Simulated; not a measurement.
# SnRb2I6, a composed functional: a self-consistent calculation at fixed positions

Program: an electronic-structure code (development build), plane waves with its own PAW datasets. The cell is a slab in vacuum. It was generated, and needn't be a real material.

## Input

Lengths are in Å, energies in eV and positions fractional. Keys for the starting density, mixing and convergence are left out.

```yaml
crystal:
  lattice:
    - [8.193488, 0.0, 0.0]
    - [-0.166573, -8.47279, 0.0]
    - [0.0, 0.0, 20.04021066]
  atoms:
    - { symbol: Sn, position: [0.878256, 0.126046, 0.42414724] }
    - { symbol: Rb, position: [0.882638, 0.612518, 0.57192886] }
    - { symbol: Rb, position: [0.383193, 0.117142, 0.56715344] }
    - { symbol: I, position: [0.630375, 0.361463, 0.42455906] }
    - { symbol: I, position: [0.117584, 0.361038, 0.42482307] }
    - { symbol: I, position: [0.122711, 0.87679, 0.42431178] }
    - { symbol: I, position: [0.639658, 0.881014, 0.42417792] }
    - { symbol: I, position: [0.884142, 0.120995, 0.56432648] }
    - { symbol: I, position: [0.374202, 0.62861, 0.57585276] }
kpoints:
  mp_grid: { grid: [3, 2, 1], shift: [0.0, 0.5, 0.0] }
magnetization:
  spin_polarized: false
scf:
  occupations: { method: gaussian, width: 0.0162 }
  lower_state_search: "off"
hamiltonian:
  pseudopotentials: { kind: paw }
  xc: { exchange: { b88: 0.1, pbe: 0.9 }, correlation: pbe }
efield:
  axis: 3
  dipole_correction: true
basis:
  ecutwfc: 420
```

## Result

- Free energy: -57660.5602 eV per cell, -6406.7289 eV per atom (its zero depends on the PAW datasets)
- Energy extrapolated to zero smearing: -57660.5602 eV per cell
- Valence electrons: 134
- k-points at the start of the run: 3
- Spin: not polarised

Electrons near each atom are the smooth valence density's integral over a sphere (radii in Å: Sn 1.40, Rb 1.40, I 1.40). The spheres may overlap, only waves up to 11 Å⁻¹ are summed, and the values aren't ionic charges.

| Atom | Electrons |
|---|---|
| Sn 1 | 12.10 |
| Rb 2 | 7.41 |
| Rb 3 | 7.42 |
| I 4 | 15.06 |
| I 5 | 15.07 |
| I 6 | 15.05 |
| I 7 | 15.06 |
| I 8 | 15.12 |
| I 9 | 15.06 |

Long-wave Fourier components of the smooth valence density, as its integral over the cell times exp(-iG·r), in electrons:

| h k l | d, Å | Re | Im |
|---|---|---|---|
| 0 0 1 | 20.040 | -118 | -15.4 |
| 0 0 2 | 10.020 | 76.2 | 25.8 |
| 0 1 0 | 8.473 | 11.7 | -10.9 |
| 1 0 0 | 8.192 | 11.7 | 9.92 |
| 0 1 1 | 7.804 | -16.9 | 4.01 |
| 0 1 -1 | 7.804 | -4.56 | 16.0 |
| 1 0 1 | 7.583 | -4.82 | -14.4 |
| 1 0 -1 | 7.583 | -16.4 | -3.57 |
| 0 0 3 | 6.680 | -21.9 | -28.3 |
| 0 1 2 | 6.470 | 18.2 | 2.32 |
| 0 1 -2 | 6.470 | -2.32 | -17.5 |
| 1 0 2 | 6.342 | -2.09 | 15.4 |
| 1 0 -2 | 6.342 | 17.3 | -2.60 |
| 1 -1 0 | 5.948 | -0.60 | 27.3 |

This state isn't known to be the ground state.
